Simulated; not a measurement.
# HoS2, PBEsol: a self-consistent calculation at fixed positions

Program: an electronic-structure code (development build), plane waves with its own PAW datasets. The system is an isolated atom, molecule or cluster in a periodic box.

## Input

Lengths are in Å, energies in eV and positions fractional. Keys for the starting density, mixing and convergence are left out.

```yaml
crystal:
  lattice:
    - [13.100644, 0.0, 0.0]
    - [0.0, 13.100644, 0.0]
    - [0.0, 0.0, 13.100644]
  atoms:
    - { symbol: Ho, position: [0.5, 0.5, 0.5] }
    - { symbol: S, position: [0.662450133, 0.5, 0.612696615] }
    - { symbol: S, position: [0.337549867, 0.5, 0.612696615] }
kpoints:
  mp_grid: { grid: [1, 1, 1], shift: [0.0, 0.0, 0.0] }
magnetization:
  spin_polarized: false
scf:
  occupations: { method: fermi_dirac }
  lower_state_search: "off"
hamiltonian:
  pseudopotentials: { kind: paw }
  xc: pbesol
basis:
  ecutwfc: 420
```

## Result

- Free energy: -12973.7447 eV per cell, -4324.5816 eV per atom (its zero depends on the PAW datasets)
- Energy extrapolated to zero smearing: -12973.3203 eV per cell
- Valence electrons: 33
- k-points at the start of the run: 1
- Spin: not polarised

Electrons near each atom are the smooth valence density's integral over a sphere (radii in Å: Ho 1.40, S 1.32). The spheres may overlap, only waves up to 11 Å⁻¹ are summed, and the values aren't ionic charges.

| Atom | Electrons |
|---|---|
| Ho 1 | 18.93 |
| S 2 | 5.03 |
| S 3 | 5.03 |

Long-wave Fourier components of the smooth valence density, as its integral over the cell times exp(-iG·r), in electrons:

| h k l | d, Å | Re | Im |
|---|---|---|---|
| 0 0 1 | 13.101 | -29.0 | 8.10 |
| 0 1 0 | 13.101 | -31.9 | 0.00 |
| 1 0 0 | 13.101 | -26.0 | 0.00 |
| 0 1 1 | 9.264 | 28.1 | -7.67 |
| 0 1 -1 | 9.264 | 28.1 | 7.67 |
| 1 0 1 | 9.264 | 23.8 | -4.13 |
| 1 0 -1 | 9.264 | 23.8 | 4.13 |
| 1 1 0 | 9.264 | 25.3 | 0.00 |
| 1 -1 0 | 9.264 | 25.3 | 0.00 |
| 1 1 1 | 7.564 | -23.2 | 3.91 |
| 1 1 -1 | 7.564 | -23.2 | -3.91 |
| 1 -1 1 | 7.564 | -23.2 | 3.91 |
| 1 -1 -1 | 7.564 | -23.2 | -3.91 |
| 0 0 2 | 6.550 | 20.1 | -10.7 |

This state isn't known to be the ground state.
